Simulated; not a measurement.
# Bi2Ag2Cs4, HSE06: a self-consistent calculation at fixed positions

Program: an electronic-structure code (development build), plane waves with its own PAW datasets. The cell is a known structure type with other elements put in, at an estimated volume. It was generated, and needn't be a real material.

## Input

Lengths are in Å, energies in eV and positions fractional. Keys for the starting density, mixing and convergence are left out.

```yaml
crystal:
  lattice:
    - [5.467916, 4.339123, 0.0]
    - [5.467916, -4.339123, 0.0]
    - [0.0, 0.0, -6.555286]
  atoms:
    - { symbol: Bi, position: [0.2302, 0.7698, 0.75] }
    - { symbol: Bi, position: [0.7698, 0.2302, 0.25] }
    - { symbol: Ag, position: [0.496, 0.496, 0.0] }
    - { symbol: Ag, position: [0.504, 0.504, 0.5] }
    - { symbol: Cs, position: [0.678, 0.976, 0.737] }
    - { symbol: Cs, position: [0.322, 0.024, 0.237] }
    - { symbol: Cs, position: [0.976, 0.678, 0.263] }
    - { symbol: Cs, position: [0.024, 0.322, 0.763] }
kpoints:
  mp_grid: { grid: [2, 2, 2], shift: [0, 0, 0] }
magnetization:
  spin_polarized: false
scf:
  occupations: { method: fermi_dirac }
hamiltonian:
  pseudopotentials: { kind: paw }
  xc: hse06
basis:
  ecutwfc: 420
```

## Result

The hybrid ran on the mesh above. Its free energy and density were then corrected to a 3×3×3 mesh, by adding the change that a PBE run showed between the two meshes.

- Free energy: -62693.6479 eV per cell, -7836.7060 eV per atom (its zero depends on the PAW datasets)
- Valence electrons: 104
- k-points at the start of the run: 6
- Spin: not polarised

Electrons near each atom are the smooth valence density's integral over a sphere (radii in Å: Bi 1.40, Ag 1.40, Cs 1.40). The spheres may overlap, only waves up to 11 Å⁻¹ are summed, and the values aren't ionic charges.

| Atom | Electrons |
|---|---|
| Bi 1 | 12.97 |
| Bi 2 | 12.97 |
| Ag 3 | 18.00 |
| Ag 4 | 18.00 |
| Cs 5 | 6.71 |
| Cs 6 | 6.71 |
| Cs 7 | 6.71 |
| Cs 8 | 6.71 |

Long-wave Fourier components of the smooth valence density, as its integral over the cell times exp(-iG·r), in electrons:

| h k l | d, Å | Re | Im |
|---|---|---|---|
| 0 1 0 | 6.798 | -23.9 | 0.00 |
| 1 0 0 | 6.798 | -23.9 | 0.00 |
| 1 1 0 | 5.468 | 44.0 | 0.00 |
| 0 1 1 | 4.719 | -14.6 | -1.75 |
| 0 1 -1 | 4.719 | 14.6 | -1.75 |
| 1 0 1 | 4.719 | 14.6 | -1.75 |
| 1 0 -1 | 4.719 | -14.6 | -1.75 |
| 1 -1 0 | 4.339 | 3.48 | 0.00 |
| 1 1 1 | 4.199 | 0.00 | 0.20 |
| 1 1 -1 | 4.199 | 0.00 | 0.20 |
| 1 -1 1 | 3.618 | -10.9 | 0.00 |
| 1 -1 -1 | 3.618 | 10.9 | 0.00 |
| 0 2 0 | 3.399 | 12.6 | 0.00 |
| 2 0 0 | 3.399 | 12.6 | 0.00 |

This state isn't known to be the ground state.
